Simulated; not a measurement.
# WSnAg2Se4, r2SCAN: a self-consistent calculation at fixed positions

Program: an electronic-structure code (development build), plane waves with its own PAW datasets. The cell is a crystal's, with a point defect. It was generated, and needn't be a real material.

## Input

Lengths are in Å, energies in eV and positions fractional. Keys for the starting density, mixing and convergence are left out.

```yaml
crystal:
  lattice:
    - [-3.479101, 3.591247, 3.834935]
    - [3.594, -3.854627, 4.169896]
    - [3.400229, 3.779794, -4.071839]
  atoms:
    - { symbol: W, position: [0.044252, 0.996628, 0.977461] }
    - { symbol: Sn, position: [0.508082, 0.480026, 0.025119] }
    - { symbol: Ag, position: [0.694187, 0.205422, 0.503809] }
    - { symbol: Ag, position: [0.245288, 0.781379, 0.463548] }
    - { symbol: Se, position: [0.514929, 0.513941, 0.383906] }
    - { symbol: Se, position: [0.05305, 0.092398, 0.543266] }
    - { symbol: Se, position: [0.46828, 0.896319, 0.013462] }
    - { symbol: Se, position: [0.82701, 0.436492, 0.919856] }
kpoints:
  mp_grid: { grid: [4, 4, 4], shift: [0.5, 0.0, 0.0] }
magnetization:
  spin_polarized: false
scf:
  occupations: { method: fermi_dirac }
  lower_state_search: "off"
hamiltonian:
  pseudopotentials: { kind: paw }
  xc: r2scan
total_charge: -1
basis:
  ecutwfc: 500
```

## Result

- Free energy: -53539.4343 eV per cell, -6692.4293 eV per atom (its zero depends on the PAW datasets)
- Energy extrapolated to zero smearing: -53539.2985 eV per cell
- Valence electrons: 131
- k-points at the start of the run: 32
- Spin: not polarised

Electrons near each atom are the smooth valence density's integral over a sphere (radii in Å: W 1.40, Sn 1.40, Ag 1.40, Se 1.40). The spheres may overlap, only waves up to 11 Å⁻¹ are summed, and the values aren't ionic charges.

| Atom | Electrons |
|---|---|
| W 1 | 11.90 |
| Sn 2 | 12.51 |
| Ag 3 | 18.49 |
| Ag 4 | 17.97 |
| Se 5 | 15.27 |
| Se 6 | 15.06 |
| Se 7 | 15.03 |
| Se 8 | 15.52 |

Long-wave Fourier components of the smooth valence density, as its integral over the cell times exp(-iG·r), in electrons:

| h k l | d, Å | Re | Im |
|---|---|---|---|
| 0 1 -1 | 5.596 | -19.1 | 1.11 |
| 0 1 0 | 5.334 | 3.70 | -4.25 |
| 1 0 0 | 5.247 | -13.6 | 2.74 |
| 1 0 -1 | 5.191 | 1.92 | -10.4 |
| 1 -1 0 | 5.120 | -6.62 | -9.44 |
| 0 0 1 | 5.018 | -8.04 | -3.47 |
| 1 1 -1 | 3.995 | -39.7 | -7.93 |
| 1 -1 1 | 3.679 | 8.39 | -10.4 |
| 1 -1 -1 | 3.495 | 2.49 | 1.66 |
| 0 2 -1 | 3.254 | 36.6 | 34.6 |
| 1 1 -2 | 3.163 | 28.9 | -30.5 |
| 1 -2 1 | 3.115 | 12.7 | 25.2 |
| 1 1 0 | 3.089 | 48.1 | -26.1 |
| 2 0 -1 | 3.055 | 27.8 | 31.1 |

This state isn't known to be the ground state.
